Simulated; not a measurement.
# Ce2Si8, r2SCAN: a self-consistent calculation at fixed positions

Program: an electronic-structure code (development build), plane waves with its own PAW datasets. The cell is a known structure type with other elements put in, at an estimated volume. It was generated, and needn't be a real material.

## Input

Lengths are in Å, energies in eV and positions fractional. Keys for the starting density, mixing and convergence are left out.

```yaml
crystal:
  lattice:
    - [3.07604, 3.066304, 0.0]
    - [3.07604, -3.066304, 0.0]
    - [5.943378, 0.0, -10.700084]
  atoms:
    - { symbol: Ce, position: [0.0, 0.0, 0.0], spin: 1.0 }
    - { symbol: Ce, position: [0.0, 0.0, 0.5], spin: 1.0 }
    - { symbol: Si, position: [0.6007, 0.6007, 0.3846], spin: 0.0 }
    - { symbol: Si, position: [0.6007, 0.6007, 0.8846], spin: 0.0 }
    - { symbol: Si, position: [0.3993, 0.3993, 0.1154], spin: 0.0 }
    - { symbol: Si, position: [0.3993, 0.3993, 0.6154], spin: 0.0 }
    - { symbol: Si, position: [0.2378, 0.7622, 0.25], spin: 0.0 }
    - { symbol: Si, position: [0.2378, 0.7622, 0.75], spin: 0.0 }
    - { symbol: Si, position: [0.7622, 0.2378, 0.25], spin: 0.0 }
    - { symbol: Si, position: [0.7622, 0.2378, 0.75], spin: 0.0 }
kpoints:
  mp_grid: { grid: [5, 5, 2], shift: [0.0, 0.0, 0.5] }
magnetization:
  spin_polarized: true
scf:
  occupations: { method: fermi_dirac, width: 0.0114 }
hamiltonian:
  pseudopotentials: { kind: paw }
  xc: r2scan
basis:
  ecutwfc: 500
```

## Result

- Free energy: -18291.6628 eV per cell, -1829.1663 eV per atom (its zero depends on the PAW datasets)
- Energy extrapolated to zero smearing: -18291.6613 eV per cell
- Valence electrons: 56
- k-points at the start of the run: 25 (the crystal's symmetry wasn't imposed)
- Spin: collinear
- Total spin moment of the cell: about 2.5 μB

Electrons near each atom are the smooth valence density's integral over a sphere (radii in Å: Ce 1.40, Si 1.40). The spheres may overlap, only waves up to 11 Å⁻¹ are summed, and the values aren't ionic charges. The spin moments are the program's own, from other spheres that don't overlap.

| Atom | Electrons | Spin moment, μB |
|---|---|---|
| Ce 1 | 9.29 | 1.04 |
| Ce 2 | 9.29 | 1.04 |
| Si 3 | 3.36 | 0.01 |
| Si 4 | 3.36 | 0.01 |
| Si 5 | 3.36 | 0.01 |
| Si 6 | 3.36 | 0.01 |
| Si 7 | 3.21 | 0.01 |
| Si 8 | 3.21 | 0.01 |
| Si 9 | 3.21 | 0.01 |
| Si 10 | 3.21 | 0.01 |

Long-wave Fourier components of the smooth valence density, as its integral over the cell times exp(-iG·r), in electrons:

| h k l | d, Å | Re | Im |
|---|---|---|---|
| 0 0 2 | 5.350 | 7.69 | 0.00 |
| 0 1 0 | 4.043 | 7.72 | 0.00 |
| 1 0 0 | 4.043 | 7.72 | 0.00 |
| 0 1 2 | 4.005 | 7.42 | 0.00 |
| 1 0 2 | 4.005 | 7.42 | 0.00 |
| 1 1 2 | 3.075 | 9.38 | 0.00 |
| 1 -1 0 | 3.066 | 9.49 | 0.00 |
| 0 1 -2 | 2.775 | 9.21 | 0.00 |
| 1 0 -2 | 2.775 | 9.22 | 0.00 |
| 0 1 4 | 2.738 | 9.88 | 0.00 |
| 1 0 4 | 2.738 | 9.88 | 0.00 |
| 1 1 0 | 2.689 | 11.1 | 0.00 |
| 0 0 4 | 2.675 | 7.25 | 0.00 |
| 1 -1 2 | 2.660 | 10.3 | 0.00 |

This state isn't known to be the ground state. An open f shell has many self-consistent states, and a run often ends in a higher one.
